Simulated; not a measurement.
# Sr2Ni2O6, r2SCAN: a self-consistent calculation at fixed positions

Program: an electronic-structure code (development build), plane waves with its own PAW datasets. The cell is a known structure type with other elements put in, at an estimated volume. It was generated, and needn't be a real material.

## Input

Lengths are in Å, energies in eV and positions fractional. Keys for the starting density, mixing and convergence are left out.

```yaml
crystal:
  lattice:
    - [3.86421343, 0.0, 0.0]
    - [0.01955103, 7.72840669, 0.0]
    - [0.00977551, 0.00975636, 3.86418419]
  atoms:
    - { symbol: Sr, position: [0.0, 0.0, 0.0] }
    - { symbol: Sr, position: [0.0, 0.5, 0.0] }
    - { symbol: Ni, position: [0.487, 0.2435, 0.487] }
    - { symbol: Ni, position: [0.487, 0.7435, 0.487] }
    - { symbol: O, position: [0.5092, 0.2546, 0.0189] }
    - { symbol: O, position: [0.5092, 0.7546, 0.0189] }
    - { symbol: O, position: [0.0189, 0.2546, 0.5092] }
    - { symbol: O, position: [0.0189, 0.7546, 0.5092] }
    - { symbol: O, position: [0.5092, 0.00945, 0.5092] }
    - { symbol: O, position: [0.5092, 0.50945, 0.5092] }
kpoints:
  mp_grid: { grid: [5, 3, 5], shift: [0.5, 0.0, 0.5] }
magnetization:
  spin_polarized: true
scf:
  occupations: { method: gaussian, width: 0.0128 }
hamiltonian:
  pseudopotentials: { kind: paw }
  xc: r2scan
basis:
  ecutwfc: 500
```

## Result

- Free energy: -22213.9920 eV per cell, -2221.3992 eV per atom (its zero depends on the PAW datasets)
- Energy extrapolated to zero smearing: -22213.9918 eV per cell
- Valence electrons: 92
- k-points at the start of the run: 24
- Spin: collinear
- Total spin moment of the cell: about 0.0 μB

Electrons near each atom are the smooth valence density's integral over a sphere (radii in Å: Sr 1.40, Ni 1.38, O 0.95). The spheres may overlap, only waves up to 11 Å⁻¹ are summed, and the values aren't ionic charges. The spin moments are the program's own, from other spheres that don't overlap.

| Atom | Electrons | Spin moment, μB |
|---|---|---|
| Sr 1 | 7.99 | 0.00 |
| Sr 2 | 7.99 | 0.00 |
| Ni 3 | 18.63 | 0.39 |
| Ni 4 | 18.63 | 0.39 |
| O 5 | 5.66 | -0.12 |
| O 6 | 5.66 | -0.12 |
| O 7 | 5.66 | -0.12 |
| O 8 | 5.66 | -0.12 |
| O 9 | 5.66 | -0.13 |
| O 10 | 5.66 | -0.13 |

Long-wave Fourier components of the smooth valence density, as its integral over the cell times exp(-iG·r), in electrons:

| h k l | d, Å | Re | Im |
|---|---|---|---|
| 0 2 0 | 3.864 | -27.5 | -2.44 |
| 0 0 1 | 3.864 | -27.5 | -2.45 |
| 1 0 0 | 3.864 | -27.5 | -2.45 |
| 0 2 1 | 2.736 | 25.1 | 6.23 |
| 1 2 0 | 2.736 | 25.1 | 6.23 |
| 1 0 1 | 2.736 | 25.1 | 6.23 |
| 0 2 -1 | 2.729 | 25.2 | 0.00 |
| 1 -2 0 | 2.729 | 25.2 | 0.00 |
| 1 0 -1 | 2.729 | 25.2 | 0.00 |
| 1 2 1 | 2.237 | 4.16 | -10.5 |
| 1 2 -1 | 2.229 | 3.98 | -3.52 |
| 1 -2 -1 | 2.229 | 3.98 | 3.52 |
| 1 -2 1 | 2.229 | 3.98 | -3.52 |
| 0 4 0 | 1.932 | 41.0 | 0.61 |

This state isn't known to be the ground state.
